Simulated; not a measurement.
# S4Nb2Na2, PBE: a self-consistent calculation at fixed positions

Program: an electronic-structure code (development build), plane waves with its own PAW datasets. The cell is strained, with displaced atoms. It was generated, and needn't be a real material.

## Input

Lengths are in Å, energies in eV and positions fractional. Keys for the starting density, mixing and convergence are left out.

```yaml
crystal:
  lattice:
    - [1.766451, 2.879321, 0.027583]
    - [-1.649919, 2.812041, -0.041383]
    - [0.297501, -0.034369, 14.450783]
  atoms:
    - { symbol: S, position: [0.33663, 0.334387, 0.139411] }
    - { symbol: S, position: [0.661601, 0.634686, 0.642788] }
    - { symbol: S, position: [0.334522, 0.332472, 0.361564] }
    - { symbol: S, position: [0.633794, 0.666442, 0.861931] }
    - { symbol: Nb, position: [0.997715, 0.005847, 0.250632] }
    - { symbol: Nb, position: [0.011568, 0.007908, 0.747627] }
    - { symbol: Na, position: [0.990684, 0.00853, 0.002699] }
    - { symbol: Na, position: [0.964956, 0.004624, 0.498838] }
kpoints:
  mp_grid: { grid: [6, 6, 2], shift: [0.0, 0.0, 0.5] }
magnetization:
  spin_polarized: false
scf:
  occupations: { method: fermi_dirac }
  lower_state_search: "off"
hamiltonian:
  pseudopotentials: { kind: paw }
  xc: pbe
basis:
  ecutwfc: 420
```

## Result

- Free energy: -15695.1423 eV per cell, -1961.8928 eV per atom (its zero depends on the PAW datasets)
- Energy extrapolated to zero smearing: -15695.1392 eV per cell
- Valence electrons: 68
- k-points at the start of the run: 36
- Spin: not polarised

Electrons near each atom are the smooth valence density's integral over a sphere (radii in Å: S 1.32, Nb 1.40, Na 1.40). The spheres may overlap, only waves up to 11 Å⁻¹ are summed, and the values aren't ionic charges.

| Atom | Electrons |
|---|---|
| S 1 | 5.52 |
| S 2 | 5.59 |
| S 3 | 5.52 |
| S 4 | 5.48 |
| Nb 5 | 11.43 |
| Nb 6 | 11.47 |
| Na 7 | 8.38 |
| Na 8 | 8.38 |

Long-wave Fourier components of the smooth valence density, as the integral over the cell of the density times exp(-iG·r), in electrons:

| h k l | d, Å | Re | Im |
|---|---|---|---|
| 0 0 1 | 14.442 | -0.13 | -0.14 |
| 0 0 2 | 7.221 | -10.1 | -0.33 |
| 0 0 3 | 4.814 | 0.69 | -0.77 |
| 0 0 4 | 3.610 | 17.4 | 0.55 |
| 1 0 0 | 2.979 | 20.7 | 1.14 |
| 1 0 1 | 2.937 | -6.18 | -1.69 |
| 1 0 -1 | 2.899 | 5.49 | -0.64 |
| 0 0 5 | 2.888 | -0.92 | -0.86 |
| 0 1 0 | 2.875 | 20.6 | -1.38 |
| 1 1 0 | 2.844 | 21.8 | -0.04 |
| 0 1 -1 | 2.841 | 6.14 | 0.57 |
| 0 1 1 | 2.800 | -5.77 | -0.40 |
| 1 1 -1 | 2.793 | -7.11 | -1.69 |
| 1 1 1 | 2.787 | 7.04 | -0.73 |

This state isn't known to be the ground state.
